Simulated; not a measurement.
# B3N6NaSr4, r2SCAN: a self-consistent calculation at fixed positions

Program: an electronic-structure code (development build), plane waves with its own PAW datasets. The cell matches entry 8103450 of the Crystallography Open Database, at 0.989 times its volume per atom.

## Input

Lengths are in Å, energies in eV and positions fractional. Keys for the starting density, mixing and convergence are left out.

```yaml
crystal:
  lattice:
    - [-3.77041195, 3.77041195, 3.77041195]
    - [3.77041195, -3.77041195, 3.77041195]
    - [3.77041195, 3.77041195, -3.77041195]
  atoms:
    - { symbol: B, position: [0.0, 0.5, 0.5] }
    - { symbol: B, position: [0.5, 0.0, 0.5] }
    - { symbol: B, position: [0.5, 0.5, 0.0] }
    - { symbol: "N", position: [0.0, 0.325, 0.325] }
    - { symbol: "N", position: [0.325, 0.0, 0.325] }
    - { symbol: "N", position: [0.0, 0.675, 0.675] }
    - { symbol: "N", position: [0.675, 0.0, 0.675] }
    - { symbol: "N", position: [0.325, 0.325, 0.0] }
    - { symbol: "N", position: [0.675, 0.675, 0.0] }
    - { symbol: Na, position: [0.0, 0.0, 0.0] }
    - { symbol: Sr, position: [0.5, 0.5, 0.5] }
    - { symbol: Sr, position: [0.5, 0.0, 0.0] }
    - { symbol: Sr, position: [0.0, 0.0, 0.5] }
    - { symbol: Sr, position: [0.0, 0.5, 0.0] }
kpoints:
  mp_grid: { grid: [4, 4, 4], shift: [0.0, 0.0, 0.0] }
magnetization:
  spin_polarized: false
scf:
  occupations: { method: fermi_dirac, width: 0.0115 }
  lower_state_search: "off"
hamiltonian:
  pseudopotentials: { kind: paw }
  xc: r2scan
basis:
  ecutwfc: 500
```

## Result

- Free energy: -18505.1407 eV per cell, -1321.7958 eV per atom (its zero depends on the PAW datasets)
- Energy extrapolated to zero smearing: -18505.1407 eV per cell
- Valence electrons: 88
- k-points at the start of the run: 8
- Spin: not polarised

Electrons near each atom are the smooth valence density's integral over a sphere (radii in Å: B 1.15, N 1.02, Na 1.40, Sr 1.40). The spheres may overlap, only waves up to 11 Å⁻¹ are summed, and the values aren't ionic charges.

| Atom | Electrons |
|---|---|
| B 1 | 4.59 |
| B 2 | 4.59 |
| B 3 | 4.59 |
| N 4 | 5.14 |
| N 5 | 5.14 |
| N 6 | 5.14 |
| N 7 | 5.14 |
| N 8 | 5.14 |
| N 9 | 5.14 |
| Na 10 | 8.51 |
| Sr 11 | 8.05 |
| Sr 12 | 8.05 |
| Sr 13 | 8.05 |
| Sr 14 | 8.05 |

Long-wave Fourier components of the smooth valence density, as its integral over the cell times exp(-iG·r), in electrons:

| h k l | d, Å | Re | Im |
|---|---|---|---|
| 1 0 0 | 5.332 | 6.67 | 0.00 |
| 0 0 1 | 5.332 | 6.67 | 0.00 |
| 0 1 0 | 5.332 | 6.67 | 0.00 |
| 0 1 -1 | 5.332 | 6.67 | 0.00 |
| 1 0 -1 | 5.332 | 6.67 | 0.00 |
| 1 -1 0 | 5.332 | 6.67 | 0.00 |
| 1 1 -1 | 3.770 | 0.64 | 0.00 |
| 1 -1 1 | 3.770 | 0.64 | 0.00 |
| 1 -1 -1 | 3.770 | 0.64 | 0.00 |
| 1 1 0 | 3.079 | -5.59 | 0.00 |
| 0 1 1 | 3.079 | -5.59 | 0.00 |
| 0 1 -2 | 3.079 | -5.59 | 0.00 |
| 0 2 -1 | 3.079 | -5.59 | 0.00 |
| 1 0 1 | 3.079 | -5.59 | 0.00 |

This state isn't known to be the ground state.
